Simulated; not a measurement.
# Ag2O4Al2, a composed functional: a self-consistent calculation at fixed positions

Program: an electronic-structure code (development build), plane waves with its own PAW datasets. The cell matches entry 1509232 of the Crystallography Open Database, at 1.010 times its volume per atom.

## Input

Lengths are in Å, energies in eV and positions fractional. Keys for the starting density, mixing and convergence are left out.

```yaml
crystal:
  lattice:
    - [2.905869, 0.0, 0.0]
    - [-1.452934, 2.516557, 0.0]
    - [0.0, 0.0, 12.26064]
  atoms:
    - { symbol: Ag, position: [0.3333, 0.6667, 0.25] }
    - { symbol: Ag, position: [0.6666, 0.3333, 0.75] }
    - { symbol: O, position: [0.3333, 0.6667, 0.0781] }
    - { symbol: O, position: [0.6666, 0.3333, 0.5781] }
    - { symbol: O, position: [0.3333, 0.6667, 0.4219] }
    - { symbol: O, position: [0.6667, 0.3334, 0.9219] }
    - { symbol: Al, position: [0.0, 0.0, 0.0] }
    - { symbol: Al, position: [0.0, 0.0, 0.5] }
kpoints:
  mp_grid: { grid: [7, 7, 2], shift: [0.0, 0.0, 0.5] }
magnetization:
  spin_polarized: false
scf:
  occupations: { method: fermi_dirac }
  lower_state_search: "off"
hamiltonian:
  pseudopotentials: { kind: paw }
  xc: { exchange: r2scan, correlation: pbe }
basis:
  ecutwfc: 500
```

## Result

- Free energy: -18569.7397 eV per cell, -2321.2175 eV per atom (its zero depends on the PAW datasets)
- Energy extrapolated to zero smearing: -18569.7397 eV per cell
- Valence electrons: 68
- k-points at the start of the run: 49
- Spin: not polarised

Electrons near each atom are the smooth valence density's integral over a sphere (radii in Å: Ag 1.40, O 0.95, Al 1.40). The spheres may overlap, only waves up to 11 Å⁻¹ are summed, and the values aren't ionic charges.

| Atom | Electrons |
|---|---|
| Ag 1 | 18.15 |
| Ag 2 | 18.15 |
| O 3 | 5.87 |
| O 4 | 5.87 |
| O 5 | 5.87 |
| O 6 | 5.87 |
| Al 7 | 3.61 |
| Al 8 | 3.61 |

Long-wave Fourier components of the smooth valence density, as the integral over the cell of the density times exp(-iG·r), in electrons:

| h k l | d, Å | Re | Im |
|---|---|---|---|
| 0 0 2 | 6.130 | -17.5 | 0.00 |
| 0 0 4 | 3.065 | 19.8 | 0.00 |
| 0 1 0 | 2.517 | -18.6 | 0.00 |
| 1 0 0 | 2.517 | -18.6 | 0.00 |
| 1 -1 0 | 2.517 | -18.6 | -0.01 |
| 0 1 1 | 2.465 | 24.9 | 0.00 |
| 0 1 -1 | 2.465 | -24.9 | 0.00 |
| 1 0 1 | 2.465 | -24.9 | -0.01 |
| 1 0 -1 | 2.465 | 24.9 | 0.01 |
| 1 -1 1 | 2.465 | 24.9 | 0.01 |
| 1 -1 -1 | 2.465 | -24.9 | -0.01 |
| 0 1 2 | 2.328 | 6.05 | 0.00 |
| 0 1 -2 | 2.328 | 6.05 | 0.00 |
| 1 0 2 | 2.328 | 6.06 | 0.00 |

This state isn't known to be the ground state.
